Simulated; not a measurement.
# VO3La, r2SCAN: a self-consistent calculation at fixed positions

Program: an electronic-structure code (development build), plane waves with its own PAW datasets. The cell is a known structure type with other elements put in, at an estimated volume. It was generated, and needn't be a real material.

## Input

Lengths are in Å, energies in eV and positions fractional. Keys for the starting density, mixing and convergence are left out.

```yaml
crystal:
  lattice:
    - [4.04612932, 0.0, 0.0]
    - [0.0, 4.04612932, 0.0]
    - [0.0, 0.0, 4.04612932]
  atoms:
    - { symbol: V, position: [0.0, 0.0, 0.0], spin: 2.0 }
    - { symbol: O, position: [0.5, 0.0, 0.0] }
    - { symbol: O, position: [0.0, 0.5, 0.0] }
    - { symbol: O, position: [0.0, 0.0, 0.5] }
    - { symbol: La, position: [0.5, 0.5, 0.5] }
kpoints:
  mp_grid: { grid: [5, 5, 5], shift: [0.5, 0.5, 0.5] }
magnetization:
  spin_polarized: true
scf:
  occupations: { method: fermi_dirac }
hamiltonian:
  pseudopotentials: { kind: paw }
  xc: r2scan
basis:
  ecutwfc: 500
```

## Result

- Free energy: -10895.4439 eV per cell, -2179.0888 eV per atom (its zero depends on the PAW datasets)
- Energy extrapolated to zero smearing: -10895.3996 eV per cell
- Valence electrons: 42
- k-points at the start of the run: 10
- Spin: collinear
- Total spin moment of the cell: about 2.0 μB

Electrons near each atom are the smooth valence density's integral over a sphere (radii in Å: V 1.40, O 0.95, La 1.40). The spheres may overlap, only waves up to 11 Å⁻¹ are summed, and the values aren't ionic charges. The spin moments are the program's own, from other spheres that don't overlap.

| Atom | Electrons | Spin moment, μB |
|---|---|---|
| V 1 | 12.75 | 1.50 |
| O 2 | 5.70 | 0.00 |
| O 3 | 5.70 | 0.00 |
| O 4 | 5.70 | 0.00 |
| La 5 | 7.98 | 0.05 |

Long-wave Fourier components of the smooth valence density, as the integral over the cell of the density times exp(-iG·r), in electrons:

| h k l | d, Å | Re | Im |
|---|---|---|---|
| 0 0 1 | 4.046 | 9.15 | 0.00 |
| 0 1 0 | 4.046 | 9.15 | 0.00 |
| 1 0 0 | 4.046 | 9.15 | 0.00 |
| 0 1 1 | 2.861 | 7.22 | 0.00 |
| 0 1 -1 | 2.861 | 7.22 | 0.00 |
| 1 0 1 | 2.861 | 7.22 | 0.00 |
| 1 0 -1 | 2.861 | 7.22 | 0.00 |
| 1 1 0 | 2.861 | 7.22 | 0.00 |
| 1 -1 0 | 2.861 | 7.22 | 0.00 |
| 1 1 1 | 2.336 | -6.66 | 0.00 |
| 1 1 -1 | 2.336 | -6.66 | 0.00 |
| 1 -1 1 | 2.336 | -6.66 | 0.00 |
| 1 -1 -1 | 2.336 | -6.66 | 0.00 |
| 0 0 2 | 2.023 | 16.5 | 0.00 |

This state isn't known to be the ground state.
